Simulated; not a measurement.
# CB, r2SCAN: a self-consistent calculation at fixed positions

Program: an electronic-structure code (development build), plane waves with its own PAW datasets. The cell is a known structure type with other elements put in, at an estimated volume. It was generated, and needn't be a real material.

## Input

Lengths are in Å, energies in eV and positions fractional. Keys for the starting density, mixing and convergence are left out.

```yaml
crystal:
  lattice:
    - [0.0, 1.921394, 1.921394]
    - [1.921394, 0.0, 1.921394]
    - [1.921394, 1.921394, 0.0]
  atoms:
    - { symbol: C, position: [0.0, 0.0, 0.0] }
    - { symbol: B, position: [0.5, 0.5, 0.5] }
kpoints:
  mp_grid: { grid: [8, 8, 8], shift: [0.0, 0.0, 0.0] }
magnetization:
  spin_polarized: false
scf:
  occupations: { method: fermi_dirac }
  lower_state_search: "off"
hamiltonian:
  pseudopotentials: { kind: paw }
  xc: r2scan
basis:
  ecutwfc: 500
```

## Result

- Free energy: -404.7429 eV per cell, -202.3714 eV per atom (its zero depends on the PAW datasets)
- Energy extrapolated to zero smearing: -404.7356 eV per cell
- Valence electrons: 7
- k-points at the start of the run: 29
- Spin: not polarised

Electrons near each atom are the smooth valence density's integral over a sphere (radii in Å: C 1.06, B 1.15). The spheres may overlap, only waves up to 11 Å⁻¹ are summed, and the values aren't ionic charges.

| Atom | Electrons |
|---|---|
| C 1 | 3.77 |
| B 2 | 2.84 |

Long-wave Fourier components of the smooth valence density, as its integral over the cell times exp(-iG·r), in electrons:

| h k l | d, Å | Re | Im |
|---|---|---|---|
| 0 0 1 | 2.219 | 0.86 | 0.00 |
| 0 1 0 | 2.219 | 0.86 | 0.00 |
| 1 0 0 | 2.219 | 0.86 | 0.00 |
| 1 1 1 | 2.219 | 0.86 | 0.00 |
| 0 1 1 | 1.921 | 1.37 | 0.00 |
| 1 0 1 | 1.921 | 1.37 | 0.00 |
| 1 1 0 | 1.921 | 1.37 | 0.00 |
| 0 1 -1 | 1.359 | 0.20 | 0.00 |
| 1 0 -1 | 1.359 | 0.20 | 0.00 |
| 1 1 2 | 1.359 | 0.20 | 0.00 |
| 1 -1 0 | 1.359 | 0.20 | 0.00 |
| 1 2 1 | 1.359 | 0.20 | 0.00 |
| 2 1 1 | 1.359 | 0.20 | 0.00 |
| 0 1 2 | 1.159 | 0.13 | 0.00 |

This state isn't known to be the ground state.
